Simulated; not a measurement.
# Br6Be2, PBE: a self-consistent calculation at fixed positions

Program: an electronic-structure code (development build), plane waves with its own PAW datasets. The cell is a known structure type with other elements put in, then strained and with its atoms displaced. It was generated, and needn't be a real material.

## Input

Lengths are in Å, energies in eV and positions fractional. Keys for the starting density, mixing and convergence are left out.

```yaml
crystal:
  lattice:
    - [7.328532, 0.166094, 0.244841]
    - [-3.520424, 6.113743, -0.099159]
    - [0.139767, 0.015333, 4.123037]
  atoms:
    - { symbol: Br, position: [0.37708, 0.293436, 0.258743] }
    - { symbol: Br, position: [0.08258, 0.398155, 0.768498] }
    - { symbol: Br, position: [0.692956, 0.0915, 0.246672] }
    - { symbol: Br, position: [0.610492, 0.689531, 0.745] }
    - { symbol: Br, position: [0.900366, 0.614272, 0.255398] }
    - { symbol: Br, position: [0.295815, 0.909253, 0.721461] }
    - { symbol: Be, position: [0.34432, 0.675171, 0.269921] }
    - { symbol: Be, position: [0.660956, 0.321909, 0.737536] }
kpoints:
  mp_grid: { grid: [3, 3, 5], shift: [0.5, 0.5, 0.0] }
magnetization:
  spin_polarized: false
scf:
  occupations: { method: fermi_dirac }
  lower_state_search: "off"
hamiltonian:
  pseudopotentials: { kind: paw }
  xc: pbe
basis:
  ecutwfc: 420
```

## Result

- Free energy: -16883.2435 eV per cell, -2110.4054 eV per atom (its zero depends on the PAW datasets)
- Energy extrapolated to zero smearing: -16883.1064 eV per cell
- Valence electrons: 46
- k-points at the start of the run: 23
- Spin: not polarised

Electrons near each atom are the smooth valence density's integral over a sphere (radii in Å: Br 1.40, Be 1.31). The spheres may overlap, only waves up to 11 Å⁻¹ are summed, and the values aren't ionic charges.

| Atom | Electrons |
|---|---|
| Br 1 | 5.97 |
| Br 2 | 5.94 |
| Br 3 | 6.00 |
| Br 4 | 5.97 |
| Br 5 | 5.95 |
| Br 6 | 5.98 |
| Be 7 | 1.05 |
| Be 8 | 1.05 |

Long-wave Fourier components of the smooth valence density, as its integral over the cell times exp(-iG·r), in electrons:

| h k l | d, Å | Re | Im |
|---|---|---|---|
| 1 0 0 | 6.425 | -3.96 | 0.08 |
| 0 1 0 | 6.192 | -4.02 | 0.10 |
| 1 -1 0 | 6.173 | -3.76 | -0.77 |
| 0 0 1 | 4.116 | -0.90 | -0.12 |
| 1 1 0 | 3.667 | -7.48 | -0.33 |
| 2 -1 0 | 3.655 | -6.94 | -0.18 |
| 1 0 1 | 3.567 | 5.86 | 0.81 |
| 1 -2 0 | 3.526 | -7.37 | -0.73 |
| 1 -1 1 | 3.513 | -4.87 | 0.59 |
| 0 1 1 | 3.436 | -5.75 | -1.19 |
| 0 1 -1 | 3.420 | 4.65 | -0.10 |
| 1 0 -1 | 3.373 | -4.14 | 0.22 |
| 1 -1 -1 | 3.342 | 4.90 | 1.29 |
| 2 0 0 | 3.212 | -2.03 | -0.01 |

This state isn't known to be the ground state.
